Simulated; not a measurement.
# Ta2Se2PbCuN2, PBE: a self-consistent calculation at fixed positions

Program: an electronic-structure code (development build), plane waves with its own PAW datasets. The cell is a stack of two films. It was generated, and needn't be a real material.

## Input

Lengths are in Å, energies in eV and positions fractional. Keys for the starting density, mixing and convergence are left out.

```yaml
crystal:
  lattice:
    - [3.357748, 0.024933, 0.004299]
    - [-1.700464, -2.848786, -0.033612]
    - [0.020639, 0.174412, 16.290977]
  atoms:
    - { symbol: Ta, position: [0.209033, 0.133023, 0.425471] }
    - { symbol: Se, position: [0.504436, 0.782633, 0.301089] }
    - { symbol: Se, position: [0.509285, 0.793045, 0.54655] }
    - { symbol: Pb, position: [0.510915, 0.833552, 0.096408] }
    - { symbol: Ta, position: [0.27589, 0.173393, 0.894536] }
    - { symbol: Cu, position: [0.573065, 0.780757, 0.738468] }
    - { symbol: "N", position: [0.600459, 0.878791, 0.845778] }
    - { symbol: "N", position: [0.932304, 0.513155, 0.932688] }
kpoints:
  mp_grid: { grid: [6, 6, 2], shift: [0.5, 0.5, 0.5] }
magnetization:
  spin_polarized: false
scf:
  occupations: { method: fermi_dirac }
  lower_state_search: "off"
hamiltonian:
  pseudopotentials: { kind: paw }
  xc: pbe
basis:
  ecutwfc: 420
```

## Result

- Free energy: -50102.6981 eV per cell, -6262.8373 eV per atom (its zero depends on the PAW datasets)
- Energy extrapolated to zero smearing: -50102.6540 eV per cell
- Valence electrons: 101
- k-points at the start of the run: 36
- Spin: not polarised

Electrons near each atom are the smooth valence density's integral over a sphere (radii in Å: Ta 1.40, Se 1.40, Pb 1.40, Cu 1.40, N 1.02). The spheres may overlap, only waves up to 11 Å⁻¹ are summed, and the values aren't ionic charges.

| Atom | Electrons |
|---|---|
| Ta 1 | 10.97 |
| Se 2 | 14.96 |
| Se 3 | 14.98 |
| Pb 4 | 11.93 |
| Ta 5 | 11.93 |
| Cu 6 | 18.58 |
| N 7 | 5.22 |
| N 8 | 5.11 |

Long-wave Fourier components of the smooth valence density, as its integral over the cell times exp(-iG·r), in electrons:

| h k l | d, Å | Re | Im |
|---|---|---|---|
| 0 0 1 | 16.288 | -4.25 | 8.73 |
| 0 0 2 | 8.144 | -1.88 | 15.0 |
| 0 0 3 | 5.429 | -5.33 | -4.41 |
| 0 0 4 | 4.072 | 3.18 | -12.2 |
| 0 0 5 | 3.258 | -29.6 | 18.2 |
| 1 -1 0 | 2.908 | 3.39 | 36.1 |
| 1 0 0 | 2.870 | -39.9 | -0.93 |
| 1 -1 1 | 2.870 | -8.38 | -3.47 |
| 1 -1 -1 | 2.857 | 0.17 | -14.4 |
| 0 1 0 | 2.836 | 17.0 | 32.9 |
| 1 0 -1 | 2.831 | 14.6 | 6.18 |
| 1 0 1 | 2.822 | 0.59 | -1.88 |
| 0 1 -1 | 2.804 | 0.62 | -7.60 |
| 0 1 1 | 2.783 | -8.00 | -7.43 |

This state isn't known to be the ground state.
